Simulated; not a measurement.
# BiO4HoBr, LDA +U: a self-consistent calculation at fixed positions

Program: an electronic-structure code (development build), plane waves with its own PAW datasets. The cell is a crystal's, with a point defect. It was generated, and needn't be a real material.

## Input

Lengths are in Å, energies in eV and positions fractional. Keys for the starting density, mixing and convergence are left out.

```yaml
crystal:
  lattice:
    - [3.880591, -0.008852, -0.143233]
    - [-0.008852, 4.068397, 0.044951]
    - [-0.338757, 0.106313, 8.908689]
  atoms:
    - { symbol: Bi, position: [0.514769, 0.502041, 0.277712] }
    - { symbol: O, position: [0.493662, 0.008613, 0.846493] }
    - { symbol: O, position: [0.971228, 0.516847, 0.84297] }
    - { symbol: O, position: [0.492459, 0.992467, 0.152015] }
    - { symbol: O, position: [0.010712, 0.500748, 0.146858] }
    - { symbol: Ho, position: [0.991936, 0.023042, 0.010848], spin: 2.0 }
    - { symbol: Br, position: [0.988577, 0.995434, 0.496081] }
kpoints:
  mp_grid: { grid: [5, 5, 2], shift: [0.0, 0.5, 0.0] }
magnetization:
  spin_polarized: true
scf:
  occupations: { method: fermi_dirac }
hamiltonian:
  pseudopotentials: { kind: paw }
  xc: lda
  hubbard:
    projectors: all-electron-ortho-atomic
    sites: [{ species: Ho, l: f, u_eff: 3.58 }]
basis:
  ecutwfc: 420
```

## Result

- Free energy: -28096.8273 eV per cell, -4013.8325 eV per atom (its zero depends on the PAW datasets)
- Energy extrapolated to zero smearing: -28096.7454 eV per cell
- Valence electrons: 67
- k-points at the start of the run: 26
- Spin: collinear
- Total spin moment of the cell: about 1.1 μB

Electrons near each atom are the smooth valence density's integral over a sphere (radii in Å: Bi 1.40, O 0.95, Ho 1.40, Br 1.40). The spheres may overlap, only waves up to 11 Å⁻¹ are summed, and the values aren't ionic charges. The spin moments are the program's own, from other spheres that don't overlap.

| Atom | Electrons | Spin moment, μB |
|---|---|---|
| Bi 1 | 12.65 | -0.01 |
| O 2 | 5.26 | -1.13 |
| O 3 | 5.20 | -1.27 |
| O 4 | 5.63 | -0.09 |
| O 5 | 5.64 | -0.09 |
| Ho 6 | 18.82 | 3.90 |
| Br 7 | 5.89 | -0.19 |

Eigenvalues of the Hubbard occupation matrices (spin up; spin down):

- Ho 6 4f: 0.99 1.00 1.00 1.00 1.00 1.00 1.00; 0.01 0.01 0.01 0.05 1.00 1.00 1.00

Long-wave Fourier components of the smooth valence density, as its integral over the cell times exp(-iG·r), in electrons:

| h k l | d, Å | Re | Im |
|---|---|---|---|
| 0 0 1 | 8.888 | 24.2 | -14.6 |
| 0 0 2 | 4.444 | 3.83 | 1.14 |
| 0 1 0 | 4.068 | 10.1 | -1.51 |
| 1 0 0 | 3.872 | 9.82 | 2.12 |
| 0 1 1 | 3.731 | 12.8 | 5.96 |
| 0 1 -1 | 3.667 | 12.8 | -9.90 |
| 1 0 -1 | 3.651 | 12.9 | -7.66 |
| 1 0 1 | 3.457 | 12.5 | 8.00 |
| 0 1 2 | 3.035 | 23.2 | -6.31 |
| 1 0 -2 | 3.034 | 25.1 | 4.76 |
| 0 1 -2 | 2.967 | 23.3 | 2.03 |
| 0 0 3 | 2.963 | -2.60 | 2.68 |
| 1 0 2 | 2.817 | 21.0 | -4.24 |
| 1 -1 0 | 2.809 | 5.63 | 0.74 |

This state isn't known to be the ground state. An open f shell has many self-consistent states, and a run often ends in a higher one.
